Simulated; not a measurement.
# Sr2F2Cl2, HSE06: a self-consistent calculation at fixed positions

Program: an electronic-structure code (development build), plane waves with its own PAW datasets. The cell is a known structure type with other elements put in, then strained and with its atoms displaced. It was generated, and needn't be a real material.

## Input

Lengths are in Å, energies in eV and positions fractional. Keys for the starting density, mixing and convergence are left out.

```yaml
crystal:
  lattice:
    - [4.256403, 0.011531, 0.004161]
    - [0.011531, 4.269565, 0.042453]
    - [0.006842, 0.069805, 6.973169]
  atoms:
    - { symbol: Sr, position: [0.241715, 0.306461, 0.216991] }
    - { symbol: Sr, position: [0.731827, 0.734715, 0.811112] }
    - { symbol: F, position: [0.715117, 0.254367, 0.992654] }
    - { symbol: F, position: [0.287922, 0.720105, 0.003336] }
    - { symbol: Cl, position: [0.27402, 0.233445, 0.666113] }
    - { symbol: Cl, position: [0.752098, 0.792274, 0.340731] }
kpoints:
  mp_grid: { grid: [3, 3, 2], shift: [0, 0, 0] }
magnetization:
  spin_polarized: false
scf:
  occupations: { method: fermi_dirac }
hamiltonian:
  pseudopotentials: { kind: paw }
  xc: hse06
basis:
  ecutwfc: 420
```

## Result

The hybrid ran on the mesh above. Its free energy and density were then corrected to a 4×4×3 mesh, by adding the change that a PBE run showed between the two meshes.

- Free energy: -10884.1721 eV per cell, -1814.0287 eV per atom (its zero depends on the PAW datasets)
- Valence electrons: 48
- k-points at the start of the run: 10
- Spin: not polarised

Electrons near each atom are the smooth valence density's integral over a sphere (radii in Å: Sr 1.40, F 0.96, Cl 1.28). The spheres may overlap, only waves up to 11 Å⁻¹ are summed, and the values aren't ionic charges.

| Atom | Electrons |
|---|---|
| Sr 1 | 7.97 |
| Sr 2 | 8.00 |
| F 3 | 6.76 |
| F 4 | 6.77 |
| Cl 5 | 6.26 |
| Cl 6 | 6.26 |

Long-wave Fourier components of the smooth valence density, as its integral over the cell times exp(-iG·r), in electrons:

| h k l | d, Å | Re | Im |
|---|---|---|---|
| 0 0 1 | 6.972 | 11.9 | -0.07 |
| 0 1 0 | 4.269 | -2.33 | 0.09 |
| 1 0 0 | 4.256 | -4.00 | 0.06 |
| 0 1 1 | 3.673 | -5.29 | 1.69 |
| 1 0 1 | 3.636 | -6.13 | -0.76 |
| 1 0 -1 | 3.630 | 0.84 | 2.35 |
| 0 1 -1 | 3.609 | -0.35 | -0.01 |
| 0 0 2 | 3.486 | -0.82 | 2.05 |
| 1 1 0 | 3.022 | -5.03 | 2.37 |
| 1 -1 0 | 3.006 | 5.36 | 2.86 |
| 1 1 1 | 2.789 | 14.1 | 0.21 |
| 1 -1 -1 | 2.773 | -13.9 | 1.22 |
| 1 1 -1 | 2.757 | 8.81 | 0.07 |
| 1 -1 1 | 2.748 | -7.79 | 1.31 |

This state isn't known to be the ground state.
